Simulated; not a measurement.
# MoZn17O18, r2SCAN: a self-consistent calculation at fixed positions

Program: an electronic-structure code (development build), plane waves with its own PAW datasets. The cell is a crystal's, with a point defect. It was generated, and needn't be a real material.

## Input

Lengths are in Å, energies in eV and positions fractional. Keys for the starting density, mixing and convergence are left out.

```yaml
crystal:
  lattice:
    - [9.68499398, 0.0, 0.0]
    - [-4.84249699, 8.38745082, 0.0]
    - [0.0, 0.0, 5.21375509]
  atoms:
    - { symbol: Mo, position: [0.111111111, 0.888888889, 0.0], spin: 3.0 }
    - { symbol: Zn, position: [0.111111111, 0.222222222, 0.0] }
    - { symbol: Zn, position: [0.111111111, 0.555555556, 0.0] }
    - { symbol: Zn, position: [0.444444444, 0.888888889, 0.0] }
    - { symbol: Zn, position: [0.444444444, 0.222222222, 0.0] }
    - { symbol: Zn, position: [0.444444444, 0.555555556, 0.0] }
    - { symbol: Zn, position: [0.777777778, 0.888888889, 0.0] }
    - { symbol: Zn, position: [0.777777778, 0.222222222, 0.0] }
    - { symbol: Zn, position: [0.777777778, 0.555555556, 0.0] }
    - { symbol: Zn, position: [0.222222222, 0.777777778, 0.5] }
    - { symbol: Zn, position: [0.222222222, 0.111111111, 0.5] }
    - { symbol: Zn, position: [0.222222222, 0.444444444, 0.5] }
    - { symbol: Zn, position: [0.555555556, 0.777777778, 0.5] }
    - { symbol: Zn, position: [0.555555556, 0.111111111, 0.5] }
    - { symbol: Zn, position: [0.555555556, 0.444444444, 0.5] }
    - { symbol: Zn, position: [0.888888889, 0.777777778, 0.5] }
    - { symbol: Zn, position: [0.888888889, 0.111111111, 0.5] }
    - { symbol: Zn, position: [0.888888889, 0.444444444, 0.5] }
    - { symbol: O, position: [0.111111111, 0.888888889, 0.401372553] }
    - { symbol: O, position: [0.111111111, 0.222222222, 0.379] }
    - { symbol: O, position: [0.111111111, 0.555555556, 0.379] }
    - { symbol: O, position: [0.444444444, 0.888888889, 0.379] }
    - { symbol: O, position: [0.444444444, 0.222222222, 0.379] }
    - { symbol: O, position: [0.444444444, 0.555555556, 0.379] }
    - { symbol: O, position: [0.777777778, 0.888888889, 0.379] }
    - { symbol: O, position: [0.777777778, 0.222222222, 0.379] }
    - { symbol: O, position: [0.777777778, 0.555555556, 0.379] }
    - { symbol: O, position: [0.228808716, 0.771191284, 0.871827309] }
    - { symbol: O, position: [0.228808716, 0.124284098, 0.871827309] }
    - { symbol: O, position: [0.222222222, 0.444444444, 0.879] }
    - { symbol: O, position: [0.555555556, 0.777777778, 0.879] }
    - { symbol: O, position: [0.555555556, 0.111111111, 0.879] }
    - { symbol: O, position: [0.555555556, 0.444444444, 0.879] }
    - { symbol: O, position: [0.875715902, 0.771191284, 0.871827309] }
    - { symbol: O, position: [0.888888889, 0.111111111, 0.879] }
    - { symbol: O, position: [0.888888889, 0.444444444, 0.879] }
kpoints:
  mp_grid: { grid: [2, 2, 4], shift: [0.0, 0.0, 0.0] }
magnetization:
  spin_polarized: true
scf:
  occupations: { method: gaussian, width: 0.0888 }
hamiltonian:
  pseudopotentials: { kind: paw }
  xc: r2scan
basis:
  ecutwfc: 500
total_charge: 1
```

## Result

- Free energy: -71756.3620 eV per cell, -1993.2323 eV per atom (its zero depends on the PAW datasets)
- Energy extrapolated to zero smearing: -71756.3564 eV per cell
- Valence electrons: 325
- k-points at the start of the run: 6
- Spin: collinear

Electrons near each atom are the smooth valence density's integral over a sphere (radii in Å: Mo 1.40, Zn 1.40, O 0.95). The spheres may overlap, only waves up to 11 Å⁻¹ are summed, and the values aren't ionic charges. The spin moments are the program's own, from other spheres that don't overlap.

| Atom | Electrons | Spin moment, μB |
|---|---|---|
| Mo 1 | 12.60 | 1.57 |
| Zn 2 | 11.92 | 0.00 |
| Zn 3 | 11.92 | 0.00 |
| Zn 4 | 11.92 | 0.00 |
| Zn 5 | 11.92 | 0.00 |
| Zn 6 | 11.85 | 0.00 |
| Zn 7 | 11.92 | 0.00 |
| Zn 8 | 11.84 | 0.00 |
| Zn 9 | 11.92 | 0.00 |
| Zn 10 | 11.97 | 0.01 |
| Zn 11 | 11.97 | 0.01 |
| Zn 12 | 11.86 | 0.00 |
| Zn 13 | 11.86 | 0.00 |
| Zn 14 | 11.87 | 0.00 |
| Zn 15 | 11.86 | 0.00 |
| Zn 16 | 11.97 | 0.01 |
| Zn 17 | 11.87 | 0.00 |
| Zn 18 | 11.87 | 0.00 |
| O 19 | 5.79 | 0.07 |
| O 20 | 5.75 | 0.00 |
| O 21 | 5.75 | 0.00 |
| O 22 | 5.75 | 0.00 |
| O 23 | 5.75 | 0.00 |
| O 24 | 5.75 | 0.00 |
| O 25 | 5.75 | 0.00 |
| O 26 | 5.75 | 0.00 |
| O 27 | 5.75 | 0.00 |
| O 28 | 5.78 | 0.05 |
| O 29 | 5.78 | 0.05 |
| O 30 | 5.75 | 0.00 |
| O 31 | 5.75 | 0.00 |
| O 32 | 5.75 | 0.00 |
| O 33 | 5.75 | 0.00 |
| O 34 | 5.78 | 0.05 |
| O 35 | 5.75 | 0.00 |
| O 36 | 5.75 | 0.00 |

Long-wave Fourier components of the smooth valence density, as its integral over the cell times exp(-iG·r), in electrons:

| h k l | d, Å | Re | Im |
|---|---|---|---|
| 0 1 0 | 8.387 | 0.14 | 0.50 |
| 1 0 0 | 8.387 | 0.14 | -0.50 |
| 1 -1 0 | 8.387 | 0.36 | -0.37 |
| 0 0 1 | 5.214 | -0.51 | 1.07 |
| 1 1 0 | 4.843 | -0.64 | 0.00 |
| 1 -2 0 | 4.843 | 0.32 | 0.55 |
| 2 -1 0 | 4.843 | 0.32 | 0.55 |
| 0 1 1 | 4.428 | -1.28 | -0.42 |
| 0 1 -1 | 4.428 | -0.45 | -0.68 |
| 1 0 1 | 4.428 | -0.45 | 0.68 |
| 1 0 -1 | 4.428 | -1.28 | 0.42 |
| 1 -1 1 | 4.428 | 0.27 | 1.32 |
| 1 -1 -1 | 4.428 | -0.37 | 0.73 |
| 0 2 0 | 4.194 | -0.97 | -0.79 |

This state isn't known to be the ground state.
